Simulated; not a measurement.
# Ta4Te4Se4Ag, PBEsol: a self-consistent calculation at fixed positions

Program: an electronic-structure code (development build), plane waves with its own PAW datasets. The cell is a known structure type with other elements put in, at an estimated volume. It was generated, and needn't be a real material.

## Input

Lengths are in Å, energies in eV and positions fractional. Keys for the starting density, mixing and convergence are left out.

```yaml
crystal:
  lattice:
    - [0.0, 5.409894, 5.409894]
    - [5.409894, 0.0, 5.409894]
    - [5.409894, 5.409894, 0.0]
  atoms:
    - { symbol: Ta, position: [0.5985, 0.5985, 0.5985] }
    - { symbol: Ta, position: [0.2045, 0.5985, 0.5985] }
    - { symbol: Ta, position: [0.5985, 0.5985, 0.2045] }
    - { symbol: Ta, position: [0.5985, 0.2045, 0.5985] }
    - { symbol: Te, position: [0.86367, 0.86367, 0.86367] }
    - { symbol: Te, position: [0.40899, 0.86367, 0.86367] }
    - { symbol: Te, position: [0.86367, 0.86367, 0.40899] }
    - { symbol: Te, position: [0.86367, 0.40899, 0.86367] }
    - { symbol: Se, position: [0.36673, 0.36673, 0.36673] }
    - { symbol: Se, position: [0.89981, 0.36673, 0.36673] }
    - { symbol: Se, position: [0.36673, 0.36673, 0.89981] }
    - { symbol: Se, position: [0.36673, 0.89981, 0.36673] }
    - { symbol: Ag, position: [0.0, 0.0, 0.0] }
kpoints:
  mp_grid: { grid: [3, 3, 3], shift: [0.0, 0.0, 0.0] }
magnetization:
  spin_polarized: false
scf:
  occupations: { method: fermi_dirac }
  lower_state_search: "off"
hamiltonian:
  pseudopotentials: { kind: paw }
  xc: pbesol
basis:
  ecutwfc: 420
```

## Result

- Free energy: -96057.7527 eV per cell, -7389.0579 eV per atom (its zero depends on the PAW datasets)
- Energy extrapolated to zero smearing: -96057.6475 eV per cell
- Valence electrons: 199
- k-points at the start of the run: 4
- Spin: not polarised

Electrons near each atom are the smooth valence density's integral over a sphere (radii in Å: Ta 1.40, Te 1.40, Se 1.40, Ag 1.40). The spheres may overlap, only waves up to 11 Å⁻¹ are summed, and the values aren't ionic charges.

| Atom | Electrons |
|---|---|
| Ta 1 | 11.26 |
| Ta 2 | 11.26 |
| Ta 3 | 11.26 |
| Ta 4 | 11.26 |
| Te 5 | 14.24 |
| Te 6 | 14.24 |
| Te 7 | 14.24 |
| Te 8 | 14.24 |
| Se 9 | 15.16 |
| Se 10 | 15.16 |
| Se 11 | 15.16 |
| Se 12 | 15.16 |
| Ag 13 | 18.39 |

Long-wave Fourier components of the smooth valence density, as its integral over the cell times exp(-iG·r), in electrons:

| h k l | d, Å | Re | Im |
|---|---|---|---|
| 0 0 1 | 6.247 | -8.12 | 8.70 |
| 0 1 0 | 6.247 | -8.12 | 8.70 |
| 1 0 0 | 6.247 | -8.12 | 8.70 |
| 1 1 1 | 6.247 | -8.12 | -8.70 |
| 0 1 1 | 5.410 | 16.7 | 0.00 |
| 1 0 1 | 5.410 | 16.7 | 0.00 |
| 1 1 0 | 5.410 | 16.7 | 0.00 |
| 0 1 -1 | 3.825 | 19.5 | 0.00 |
| 1 0 -1 | 3.825 | 19.5 | 0.00 |
| 1 1 2 | 3.825 | 19.5 | 0.00 |
| 1 2 1 | 3.825 | 19.5 | 0.00 |
| 1 -1 0 | 3.825 | 19.5 | 0.00 |
| 2 1 1 | 3.825 | 19.5 | 0.00 |
| 0 1 2 | 3.262 | 20.7 | 6.78 |

This state isn't known to be the ground state.
